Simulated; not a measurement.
# ScMn4Al8, PBEsol: a self-consistent calculation at fixed positions

Program: an electronic-structure code (development build), plane waves with its own PAW datasets. The cell is a slab in vacuum. It was generated, and needn't be a real material.

## Input

Lengths are in Å, energies in eV and positions fractional. Keys for the starting density, mixing and convergence are left out.

```yaml
crystal:
  lattice:
    - [6.445502, 0.0, 0.0]
    - [-0.879375, 6.385639, 0.0]
    - [0.0, 0.0, 20.32797181]
  atoms:
    - { symbol: Sc, position: [0.971138, 0.037082, 0.4222134] }
    - { symbol: Mn, position: [0.32767, 0.11541, 0.53160207] }
    - { symbol: Mn, position: [0.959898, 0.546376, 0.42096425] }
    - { symbol: Mn, position: [0.48952, 0.022117, 0.41945398] }
    - { symbol: Mn, position: [0.824201, 0.625375, 0.53748236] }
    - { symbol: Al, position: [0.671587, 0.315551, 0.48067411] }
    - { symbol: Al, position: [0.625791, 0.882249, 0.53751758] }
    - { symbol: Al, position: [0.941926, 0.983009, 0.58185696] }
    - { symbol: Al, position: [0.050897, 0.343433, 0.53325653] }
    - { symbol: Al, position: [0.208533, 0.76618, 0.49698145] }
    - { symbol: Al, position: [0.289436, 0.351111, 0.41814304] }
    - { symbol: Al, position: [0.474389, 0.550045, 0.56225931] }
    - { symbol: Al, position: [0.623924, 0.661141, 0.43248298] }
kpoints:
  mp_grid: { grid: [3, 3, 1], shift: [0.5, 0.5, 0.0] }
magnetization:
  spin_polarized: false
scf:
  occupations: { method: cold, width: 0.044 }
  lower_state_search: "off"
hamiltonian:
  pseudopotentials: { kind: paw }
  xc: pbesol
efield:
  axis: 3
  dipole_correction: true
basis:
  ecutwfc: 420
```

## Result

- Free energy: -21771.4353 eV per cell, -1674.7258 eV per atom (its zero depends on the PAW datasets)
- Energy extrapolated to zero smearing: -21771.4325 eV per cell
- Valence electrons: 95
- k-points at the start of the run: 5
- Spin: not polarised

Electrons near each atom are the smooth valence density's integral over a sphere (radii in Å: Sc 1.40, Mn 1.40, Al 1.40). The spheres may overlap, only waves up to 11 Å⁻¹ are summed, and the values aren't ionic charges.

| Atom | Electrons |
|---|---|
| Sc 1 | 9.43 |
| Mn 2 | 14.56 |
| Mn 3 | 14.48 |
| Mn 4 | 14.37 |
| Mn 5 | 15.00 |
| Al 6 | 2.50 |
| Al 7 | 2.70 |
| Al 8 | 2.18 |
| Al 9 | 2.29 |
| Al 10 | 2.28 |
| Al 11 | 2.11 |
| Al 12 | 2.29 |
| Al 13 | 2.36 |

Long-wave Fourier components of the smooth valence density, as its integral over the cell times exp(-iG·r), in electrons:

| h k l | d, Å | Re | Im |
|---|---|---|---|
| 0 0 1 | 20.328 | -86.5 | -12.2 |
| 0 0 2 | 10.164 | 63.8 | 19.4 |
| 0 0 3 | 6.776 | -34.5 | -18.7 |
| 0 1 0 | 6.386 | 7.58 | 1.32 |
| 1 0 0 | 6.385 | 6.49 | 4.91 |
| 0 1 1 | 6.092 | -7.75 | -4.45 |
| 0 1 -1 | 6.092 | -5.47 | 2.00 |
| 1 0 1 | 6.092 | -4.75 | -6.87 |
| 1 0 -1 | 6.092 | -6.42 | -1.73 |
| 0 1 2 | 5.407 | 5.96 | 6.61 |
| 0 1 -2 | 5.407 | 2.13 | -4.75 |
| 1 0 2 | 5.407 | 1.61 | 7.19 |
| 1 0 -2 | 5.407 | 4.69 | -1.98 |
| 0 0 4 | 5.082 | 6.68 | 10.4 |

This state isn't known to be the ground state.
